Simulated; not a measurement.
# Sr2Cl4O8, PBE: a self-consistent calculation at fixed positions

Program: an electronic-structure code (development build), plane waves with its own PAW datasets. The cell is strained, with displaced atoms. It was generated, and needn't be a real material.

## Input

Lengths are in Å, energies in eV and positions fractional. Keys for the starting density, mixing and convergence are left out.

```yaml
crystal:
  lattice:
    - [5.902746, -0.003586, 0.006573]
    - [2.955197, -6.296033, -0.003145]
    - [-0.006571, -0.00603, -5.951695]
  atoms:
    - { symbol: Sr, position: [0.251186, 0.498883, 0.751131] }
    - { symbol: Sr, position: [0.746849, 0.497765, 0.252857] }
    - { symbol: Cl, position: [0.578938, 0.851684, 0.751907] }
    - { symbol: Cl, position: [0.925168, 0.14687, 0.748687] }
    - { symbol: Cl, position: [0.421453, 0.149535, 0.250977] }
    - { symbol: Cl, position: [0.071612, 0.856684, 0.256743] }
    - { symbol: O, position: [0.487881, 0.711734, 0.900511] }
    - { symbol: O, position: [0.007631, 0.291524, 0.897521] }
    - { symbol: O, position: [0.70055, 0.291271, 0.598376] }
    - { symbol: O, position: [0.801205, 0.713382, 0.603654] }
    - { symbol: O, position: [0.504001, 0.291581, 0.102496] }
    - { symbol: O, position: [0.987013, 0.71342, 0.096708] }
    - { symbol: O, position: [0.299404, 0.712275, 0.396915] }
    - { symbol: O, position: [0.193638, 0.293594, 0.40096] }
kpoints:
  mp_grid: { grid: [4, 3, 3], shift: [0.0, 0.5, 0.5] }
magnetization:
  spin_polarized: false
scf:
  occupations: { method: fermi_dirac }
  lower_state_search: "off"
hamiltonian:
  pseudopotentials: { kind: paw }
  xc: pbe
basis:
  ecutwfc: 420
```

## Result

- Free energy: -15937.4759 eV per cell, -1138.3911 eV per atom (its zero depends on the PAW datasets)
- Energy extrapolated to zero smearing: -15937.4759 eV per cell
- Valence electrons: 96
- k-points at the start of the run: 19
- Spin: not polarised

Electrons near each atom are the smooth valence density's integral over a sphere (radii in Å: Sr 1.40, Cl 1.28, O 0.95). The spheres may overlap, only waves up to 11 Å⁻¹ are summed, and the values aren't ionic charges.

| Atom | Electrons |
|---|---|
| Sr 1 | 8.04 |
| Sr 2 | 8.04 |
| Cl 3 | 7.51 |
| Cl 4 | 7.44 |
| Cl 5 | 7.44 |
| Cl 6 | 7.39 |
| O 7 | 5.78 |
| O 8 | 5.79 |
| O 9 | 5.81 |
| O 10 | 5.83 |
| O 11 | 5.81 |
| O 12 | 5.74 |
| O 13 | 5.83 |
| O 14 | 5.79 |

Long-wave Fourier components of the smooth valence density, as its integral over the cell times exp(-iG·r), in electrons:

| h k l | d, Å | Re | Im |
|---|---|---|---|
| 0 1 0 | 6.294 | -13.1 | -0.09 |
| 0 0 1 | 5.952 | -0.25 | 0.09 |
| 1 1 0 | 5.347 | 0.11 | 0.03 |
| 1 0 0 | 5.342 | 0.26 | 0.07 |
| 0 1 1 | 4.329 | -0.32 | 0.27 |
| 0 1 -1 | 4.320 | 0.24 | 0.33 |
| 1 0 -1 | 3.981 | 6.19 | -0.41 |
| 1 1 -1 | 3.980 | -6.21 | 0.60 |
| 1 1 1 | 3.975 | 5.54 | -0.24 |
| 1 0 1 | 3.970 | -6.94 | 0.09 |
| 1 2 0 | 3.422 | -0.31 | 0.13 |
| 1 -1 0 | 3.418 | 0.57 | 0.26 |
| 0 2 0 | 3.147 | -25.7 | 1.22 |
| 0 0 2 | 2.976 | -11.2 | 0.62 |

This state isn't known to be the ground state.
